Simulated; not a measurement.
# Zn2CuSb2O8, a composed functional: a self-consistent calculation at fixed positions

Program: an electronic-structure code (development build), plane waves with its own PAW datasets. The cell is a known structure type with other elements put in, at an estimated volume. It was generated, and needn't be a real material.

## Input

Lengths are in Å, energies in eV and positions fractional. Keys for the starting density, mixing and convergence are left out.

```yaml
crystal:
  lattice:
    - [5.19975569, 0.0, 0.0]
    - [0.48101308, 6.87875566, 0.0]
    - [-2.07195437, -1.80015705, 4.66699971]
  atoms:
    - { symbol: Zn, position: [0.2332, 0.1855, 0.742] }
    - { symbol: Zn, position: [0.7668, 0.8145, 0.258] }
    - { symbol: Cu, position: [0.5, 0.5, 0.5] }
    - { symbol: Sb, position: [0.8607, 0.2785, 0.136] }
    - { symbol: Sb, position: [0.1393, 0.7215, 0.864] }
    - { symbol: O, position: [0.18, 0.342, 0.123] }
    - { symbol: O, position: [0.82, 0.658, 0.877] }
    - { symbol: O, position: [0.892, 0.116, 0.339] }
    - { symbol: O, position: [0.108, 0.884, 0.661] }
    - { symbol: O, position: [0.65, 0.163, 0.755] }
    - { symbol: O, position: [0.35, 0.837, 0.245] }
    - { symbol: O, position: [0.748, 0.527, 0.283] }
    - { symbol: O, position: [0.252, 0.473, 0.717] }
kpoints:
  mp_grid: { grid: [4, 3, 4], shift: [0.0, 0.5, 0.5] }
magnetization:
  spin_polarized: false
scf:
  occupations: { method: fermi_dirac }
  lower_state_search: "off"
hamiltonian:
  pseudopotentials: { kind: paw }
  xc: { exchange: { rpw86: 0.65, slater: 0.35 }, correlation: lda }
basis:
  ecutwfc: 420
```

## Result

- Free energy: -30881.7577 eV per cell, -2375.5198 eV per atom (its zero depends on the PAW datasets)
- Energy extrapolated to zero smearing: -30881.6960 eV per cell
- Valence electrons: 121
- k-points at the start of the run: 24
- Spin: not polarised

Electrons near each atom are the smooth valence density's integral over a sphere (radii in Å: Zn 1.40, Cu 1.40, Sb 1.40, O 0.95). The spheres may overlap, only waves up to 11 Å⁻¹ are summed, and the values aren't ionic charges.

| Atom | Electrons |
|---|---|
| Zn 1 | 11.38 |
| Zn 2 | 11.38 |
| Cu 3 | 18.41 |
| Sb 4 | 14.93 |
| Sb 5 | 14.93 |
| O 6 | 5.84 |
| O 7 | 5.84 |
| O 8 | 5.82 |
| O 9 | 5.82 |
| O 10 | 5.72 |
| O 11 | 5.72 |
| O 12 | 5.85 |
| O 13 | 5.85 |

Long-wave Fourier components of the smooth valence density, as its integral over the cell times exp(-iG·r), in electrons:

| h k l | d, Å | Re | Im |
|---|---|---|---|
| 0 1 0 | 6.418 | -16.6 | 0.00 |
| 1 0 0 | 4.789 | 6.57 | 0.00 |
| 0 0 1 | 4.667 | -2.68 | 0.00 |
| 0 1 -1 | 4.654 | 7.19 | 0.00 |
| 1 0 -1 | 4.258 | -8.46 | 0.00 |
| 1 1 -1 | 4.066 | 3.38 | 0.00 |
| 1 -1 0 | 3.991 | 14.4 | 0.00 |
| 1 1 0 | 3.702 | 14.9 | 0.00 |
| 0 1 1 | 3.258 | 8.09 | 0.00 |
| 0 2 -1 | 3.245 | -51.7 | 0.00 |
| 0 2 0 | 3.209 | -12.4 | 0.00 |
| 1 -1 -1 | 3.188 | -41.0 | 0.00 |
| 1 2 -1 | 2.957 | 15.9 | 0.00 |
| 1 -1 1 | 2.898 | -6.61 | 0.00 |

This state isn't known to be the ground state.
